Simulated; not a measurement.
# Fe2In4S8, r2SCAN: a self-consistent calculation at fixed positions

Program: an electronic-structure code (development build), plane waves with its own PAW datasets. The cell is strained, with displaced atoms. It was generated, and needn't be a real material.

## Input

Lengths are in Å, energies in eV and positions fractional. Keys for the starting density, mixing and convergence are left out.

```yaml
crystal:
  lattice:
    - [0.046056, 5.376993, 5.313136]
    - [5.366493, 0.070869, 5.288322]
    - [5.467916, 5.453602, -0.030553]
  atoms:
    - { symbol: Fe, position: [0.005299, 0.996562, 0.994309] }
    - { symbol: Fe, position: [0.258837, 0.241173, 0.240909] }
    - { symbol: In, position: [0.632415, 0.622044, 0.608614] }
    - { symbol: In, position: [0.131994, 0.618069, 0.622851] }
    - { symbol: In, position: [0.637136, 0.625959, 0.142327] }
    - { symbol: In, position: [0.60278, 0.1406, 0.627337] }
    - { symbol: S, position: [0.374321, 0.378724, 0.394439] }
    - { symbol: S, position: [0.408067, 0.883748, 0.860512] }
    - { symbol: S, position: [0.387028, 0.37714, 0.854458] }
    - { symbol: S, position: [0.881914, 0.384765, 0.862701] }
    - { symbol: S, position: [0.851007, 0.379723, 0.384383] }
    - { symbol: S, position: [0.866028, 0.84664, 0.86188] }
    - { symbol: S, position: [0.369683, 0.834604, 0.39517] }
    - { symbol: S, position: [0.867113, 0.843099, 0.414088] }
kpoints:
  mp_grid: { grid: [3, 3, 3], shift: [0.5, 0.5, 0.5] }
magnetization:
  spin_polarized: false
scf:
  occupations: { method: fermi_dirac }
  lower_state_search: "off"
hamiltonian:
  pseudopotentials: { kind: paw }
  xc: r2scan
basis:
  ecutwfc: 500
```

## Result

- Free energy: -38668.0300 eV per cell, -2762.0021 eV per atom (its zero depends on the PAW datasets)
- Energy extrapolated to zero smearing: -38667.8437 eV per cell
- Valence electrons: 132
- k-points at the start of the run: 14
- Spin: not polarised

Electrons near each atom are the smooth valence density's integral over a sphere (radii in Å: Fe 1.40, In 1.40, S 1.32). The spheres may overlap, only waves up to 11 Å⁻¹ are summed, and the values aren't ionic charges.

| Atom | Electrons |
|---|---|
| Fe 1 | 15.08 |
| Fe 2 | 15.11 |
| In 3 | 11.47 |
| In 4 | 11.58 |
| In 5 | 11.48 |
| In 6 | 11.53 |
| S 7 | 5.40 |
| S 8 | 5.36 |
| S 9 | 5.42 |
| S 10 | 5.33 |
| S 11 | 5.43 |
| S 12 | 5.40 |
| S 13 | 5.46 |
| S 14 | 5.38 |

Long-wave Fourier components of the smooth valence density, as the integral over the cell of the density times exp(-iG·r), in electrons:

| h k l | d, Å | Re | Im |
|---|---|---|---|
| 0 0 1 | 6.272 | -5.18 | 3.50 |
| 1 1 1 | 6.224 | -6.60 | -2.35 |
| 1 0 0 | 6.155 | -3.83 | 1.69 |
| 0 1 0 | 6.117 | -4.21 | 2.43 |
| 0 1 1 | 5.392 | 5.07 | -0.95 |
| 1 0 1 | 5.378 | 3.58 | -0.02 |
| 1 1 0 | 5.316 | -3.14 | -0.06 |
| 1 1 2 | 3.861 | 26.3 | 3.42 |
| 1 0 -1 | 3.805 | 25.4 | -1.52 |
| 0 1 -1 | 3.782 | 25.9 | -2.48 |
| 2 1 1 | 3.779 | 25.4 | -0.69 |
| 1 2 1 | 3.766 | 25.6 | -1.59 |
| 1 -1 0 | 3.757 | 25.5 | -5.09 |
| 0 1 2 | 3.281 | 19.4 | 24.6 |

This state isn't known to be the ground state. Spin polarisation was switched off, and a magnetic state may lie much lower.
